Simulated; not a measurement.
# Pd2InSm, a composed functional: a self-consistent calculation at fixed positions

Program: an electronic-structure code (development build), plane waves with its own PAW datasets. The cell is a known structure type with other elements put in, at an estimated volume. It was generated, and needn't be a real material.

## Input

Lengths are in Å, energies in eV and positions fractional. Keys for the starting density, mixing and convergence are left out.

```yaml
crystal:
  lattice:
    - [0.0, 3.425831, 3.425831]
    - [3.425831, 0.0, 3.425831]
    - [3.425831, 3.425831, 0.0]
  atoms:
    - { symbol: Pd, position: [0.25, 0.25, 0.25] }
    - { symbol: Pd, position: [0.75, 0.75, 0.75] }
    - { symbol: In, position: [0.0, 0.0, 0.0] }
    - { symbol: Sm, position: [0.5, 0.5, 0.5] }
kpoints:
  mp_grid: { grid: [3, 3, 3], shift: [0, 0, 0] }
magnetization:
  spin_polarized: false
scf:
  occupations: { method: fermi_dirac }
hamiltonian:
  pseudopotentials: { kind: paw }
  xc: { preset: r2scan0, exx: 0.054 }
basis:
  ecutwfc: 500
```

## Result

The hybrid ran on the mesh above. Its free energy and density were then corrected to a 5×5×5 mesh, by adding the change that an r2SCAN run showed between the two meshes.

- Free energy: -27838.1096 eV per cell, -6959.5274 eV per atom (its zero depends on the PAW datasets)
- Valence electrons: 65
- Spin: not polarised

Electrons near each atom are the smooth valence density's integral over a sphere (radii in Å: Pd 1.40, In 1.40, Sm 1.40). The spheres may overlap, only waves up to 11 Å⁻¹ are summed, and the values aren't ionic charges.

| Atom | Electrons |
|---|---|
| Pd 1 | 17.31 |
| Pd 2 | 17.31 |
| In 3 | 11.50 |
| Sm 4 | 13.79 |

Long-wave Fourier components of the smooth valence density, as the integral over the cell of the density times exp(-iG·r), in electrons:

| h k l | d, Å | Re | Im |
|---|---|---|---|
| 0 1 0 | 3.956 | -1.58 | 0.00 |
| 1 0 0 | 3.956 | -1.58 | 0.00 |
| 0 0 1 | 3.956 | -1.58 | 0.00 |
| 1 1 1 | 3.956 | -1.58 | 0.00 |
| 0 1 1 | 3.426 | -7.56 | 0.00 |
| 1 0 1 | 3.426 | -7.56 | 0.00 |
| 1 1 0 | 3.426 | -7.56 | 0.00 |
| 0 1 -1 | 2.422 | 31.9 | 0.00 |
| 1 0 -1 | 2.422 | 32.0 | 0.00 |
| 1 -1 0 | 2.422 | 32.0 | 0.00 |
| 1 1 2 | 2.422 | 31.9 | 0.00 |
| 1 2 1 | 2.422 | 31.9 | 0.00 |
| 2 1 1 | 2.422 | 32.0 | 0.00 |
| 1 -1 1 | 2.066 | -0.46 | 0.00 |

This state isn't known to be the ground state. Spin polarisation was switched off, and a magnetic state may lie much lower.
